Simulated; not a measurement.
# Ba2YCu3N7, PBE: a self-consistent calculation at fixed positions

Program: an electronic-structure code (development build), plane waves with its own PAW datasets. The cell is a known structure type with other elements put in, then strained and with its atoms displaced. It was generated, and needn't be a real material.

## Input

Lengths are in Å, energies in eV and positions fractional. Keys for the starting density, mixing and convergence are left out.

```yaml
crystal:
  lattice:
    - [3.807952, -0.00091, 0.005356]
    - [-0.000926, 3.888629, 0.008135]
    - [0.016345, 0.024397, 11.481172]
  atoms:
    - { symbol: Ba, position: [0.486922, 0.49397, 0.177979] }
    - { symbol: Ba, position: [0.496108, 0.507679, 0.812038] }
    - { symbol: "Y", position: [0.508448, 0.509201, 0.492881] }
    - { symbol: Cu, position: [0.998955, 0.008766, 0.003849] }
    - { symbol: Cu, position: [0.021832, 0.012618, 0.344952] }
    - { symbol: Cu, position: [0.007747, 0.993706, 0.642686] }
    - { symbol: "N", position: [0.998517, 0.988163, 0.162081] }
    - { symbol: "N", position: [0.988621, 0.976508, 0.844812] }
    - { symbol: "N", position: [0.518668, 0.993307, 0.378765] }
    - { symbol: "N", position: [0.489849, 0.999303, 0.620278] }
    - { symbol: "N", position: [0.990099, 0.496971, 0.379634] }
    - { symbol: "N", position: [0.993278, 0.515737, 0.625991] }
    - { symbol: "N", position: [0.987943, 0.508699, 0.998044] }
kpoints:
  mp_grid: { grid: [5, 5, 2], shift: [0.0, 0.0, 0.0] }
magnetization:
  spin_polarized: false
scf:
  occupations: { method: fermi_dirac }
  lower_state_search: "off"
hamiltonian:
  pseudopotentials: { kind: paw }
  xc: pbe
basis:
  ecutwfc: 420
```

## Result

- Free energy: -38305.5960 eV per cell, -2946.5843 eV per atom (its zero depends on the PAW datasets)
- Energy extrapolated to zero smearing: -38305.3760 eV per cell
- Valence electrons: 123
- k-points at the start of the run: 26
- Spin: not polarised

Electrons near each atom are the smooth valence density's integral over a sphere (radii in Å: Ba 1.40, Y 1.40, Cu 1.40, N 1.02). The spheres may overlap, only waves up to 11 Å⁻¹ are summed, and the values aren't ionic charges.

| Atom | Electrons |
|---|---|
| Ba 1 | 7.48 |
| Ba 2 | 7.48 |
| Y 3 | 9.23 |
| Cu 4 | 19.63 |
| Cu 5 | 19.31 |
| Cu 6 | 19.38 |
| N 7 | 4.72 |
| N 8 | 4.66 |
| N 9 | 4.76 |
| N 10 | 4.75 |
| N 11 | 4.75 |
| N 12 | 4.72 |
| N 13 | 4.63 |

Long-wave Fourier components of the smooth valence density, as its integral over the cell times exp(-iG·r), in electrons:

| h k l | d, Å | Re | Im |
|---|---|---|---|
| 0 0 1 | 11.481 | -10.2 | -1.48 |
| 0 0 2 | 5.740 | 7.61 | -1.18 |
| 0 1 0 | 3.889 | 34.4 | 0.57 |
| 0 0 3 | 3.827 | 35.9 | 0.91 |
| 1 0 0 | 3.808 | 42.4 | -1.75 |
| 0 1 1 | 3.688 | -2.41 | -1.75 |
| 0 1 -1 | 3.678 | 2.27 | 0.59 |
| 1 0 1 | 3.617 | 6.89 | 0.44 |
| 1 0 -1 | 3.611 | 8.99 | 2.03 |
| 0 1 2 | 3.226 | 0.62 | -2.00 |
| 0 1 -2 | 3.213 | -2.15 | 1.28 |
| 1 0 2 | 3.177 | 5.99 | 0.22 |
| 1 0 -2 | 3.169 | 5.89 | 3.26 |
| 0 0 4 | 2.870 | -18.8 | -3.22 |

This state isn't known to be the ground state.
